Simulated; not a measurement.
# Ru2Se4, r2SCAN: a self-consistent calculation at fixed positions

Program: an electronic-structure code (development build), plane waves with its own PAW datasets. The cell is a known structure type with other elements put in, then strained and with its atoms displaced. It was generated, and needn't be a real material.

## Input

Lengths are in Å, energies in eV and positions fractional. Keys for the starting density, mixing and convergence are left out.

```yaml
crystal:
  lattice:
    - [4.945018, -0.043825, -0.029277]
    - [-0.053041, 6.011523, 0.006796]
    - [-0.022197, 0.004257, 3.757219]
  atoms:
    - { symbol: Ru, position: [0.000201, 0.000191, 0.993219] }
    - { symbol: Ru, position: [0.485133, 0.52503, 0.490357] }
    - { symbol: Se, position: [0.215531, 0.367434, 0.014865] }
    - { symbol: Se, position: [0.769762, 0.649511, 0.999892] }
    - { symbol: Se, position: [0.744955, 0.145902, 0.509308] }
    - { symbol: Se, position: [0.292948, 0.852498, 0.504321] }
kpoints:
  mp_grid: { grid: [4, 3, 5], shift: [0.5, 0.0, 0.0] }
magnetization:
  spin_polarized: false
scf:
  occupations: { method: fermi_dirac }
  lower_state_search: "off"
hamiltonian:
  pseudopotentials: { kind: paw }
  xc: r2scan
basis:
  ecutwfc: 500
```

## Result

- Free energy: -33696.1581 eV per cell, -5616.0264 eV per atom (its zero depends on the PAW datasets)
- Energy extrapolated to zero smearing: -33696.1478 eV per cell
- Valence electrons: 96
- k-points at the start of the run: 30
- Spin: not polarised

Electrons near each atom are the smooth valence density's integral over a sphere (radii in Å: Ru 1.40, Se 1.40). The spheres may overlap, only waves up to 11 Å⁻¹ are summed, and the values aren't ionic charges.

| Atom | Electrons |
|---|---|
| Ru 1 | 15.43 |
| Ru 2 | 15.54 |
| Se 3 | 15.18 |
| Se 4 | 15.24 |
| Se 5 | 15.14 |
| Se 6 | 15.33 |

Long-wave Fourier components of the smooth valence density, as its integral over the cell times exp(-iG·r), in electrons:

| h k l | d, Å | Re | Im |
|---|---|---|---|
| 0 1 0 | 6.011 | -0.58 | 3.22 |
| 1 0 0 | 4.944 | 0.60 | -0.54 |
| 1 -1 0 | 3.852 | 17.4 | 7.24 |
| 1 1 0 | 3.786 | 18.6 | -2.53 |
| 0 0 1 | 3.757 | -0.02 | -0.29 |
| 0 1 1 | 3.189 | -7.93 | 1.42 |
| 0 1 -1 | 3.183 | -7.13 | -3.24 |
| 1 0 -1 | 3.009 | 27.6 | 0.04 |
| 0 2 0 | 3.005 | 8.79 | -2.68 |
| 1 0 1 | 2.974 | 24.6 | 1.44 |
| 1 -1 -1 | 2.704 | 30.3 | -1.69 |
| 1 1 -1 | 2.677 | -31.5 | 0.98 |
| 1 -1 1 | 2.675 | 31.4 | -4.46 |
| 1 1 1 | 2.656 | -30.7 | 3.49 |

This state isn't known to be the ground state.
